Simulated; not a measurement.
# Mg2I2F2, a composed functional: a self-consistent calculation at fixed positions

Program: an electronic-structure code (development build), plane waves with its own PAW datasets. The cell is a known structure type with other elements put in, at an estimated volume. It was generated, and needn't be a real material.

## Input

Lengths are in Å, energies in eV and positions fractional. Keys for the starting density, mixing and convergence are left out.

```yaml
crystal:
  lattice:
    - [3.933268, 0.0, 0.0]
    - [0.0, 3.933268, 0.0]
    - [0.0, 0.0, 8.168395]
  atoms:
    - { symbol: Mg, position: [0.25, 0.25, 0.16392] }
    - { symbol: Mg, position: [0.75, 0.75, 0.83608] }
    - { symbol: I, position: [0.25, 0.25, 0.66297] }
    - { symbol: I, position: [0.75, 0.75, 0.33703] }
    - { symbol: F, position: [0.75, 0.25, 0.0] }
    - { symbol: F, position: [0.25, 0.75, 0.0] }
kpoints:
  mp_grid: { grid: [3, 3, 1], shift: [0, 0, 0] }
magnetization:
  spin_polarized: false
scf:
  occupations: { method: fermi_dirac }
hamiltonian:
  pseudopotentials: { kind: paw }
  xc:
    exchange: pbe
    correlation: pbe
    exx: { coeff: 0.162, omega: 0.325 }
basis:
  ecutwfc: 420
```

## Result

The hybrid ran on the mesh above. Its free energy and density were then corrected to a 5×5×3 mesh, by adding the change that a PBE run showed between the two meshes.

- Free energy: -20502.4287 eV per cell, -3417.0715 eV per atom (its zero depends on the PAW datasets)
- Valence electrons: 68
- k-points at the start of the run: 3
- Spin: not polarised

Electrons near each atom are the smooth valence density's integral over a sphere (radii in Å: Mg 1.40, I 1.40, F 0.96). The spheres may overlap, only waves up to 11 Å⁻¹ are summed, and the values aren't ionic charges.

| Atom | Electrons |
|---|---|
| Mg 1 | 8.59 |
| Mg 2 | 8.59 |
| I 3 | 15.15 |
| I 4 | 15.15 |
| F 5 | 6.71 |
| F 6 | 6.71 |

Long-wave Fourier components of the smooth valence density, as its integral over the cell times exp(-iG·r), in electrons:

| h k l | d, Å | Re | Im |
|---|---|---|---|
| 0 0 1 | 8.168 | 6.84 | 0.00 |
| 0 0 2 | 4.084 | -6.51 | 0.00 |
| 0 1 1 | 3.544 | 7.01 | 0.00 |
| 0 1 -1 | 3.544 | -7.01 | 0.00 |
| 1 0 1 | 3.544 | 7.01 | 0.00 |
| 1 0 -1 | 3.544 | -7.01 | 0.00 |
| 0 1 2 | 2.833 | -29.1 | 0.00 |
| 0 1 -2 | 2.833 | 29.1 | 0.00 |
| 1 0 2 | 2.833 | -29.1 | 0.00 |
| 1 0 -2 | 2.833 | 29.1 | 0.00 |
| 1 1 0 | 2.781 | -21.8 | 0.00 |
| 1 -1 0 | 2.781 | 21.8 | 0.00 |
| 0 0 3 | 2.723 | 15.4 | 0.00 |
| 1 1 1 | 2.633 | 12.7 | 0.00 |

This state isn't known to be the ground state.
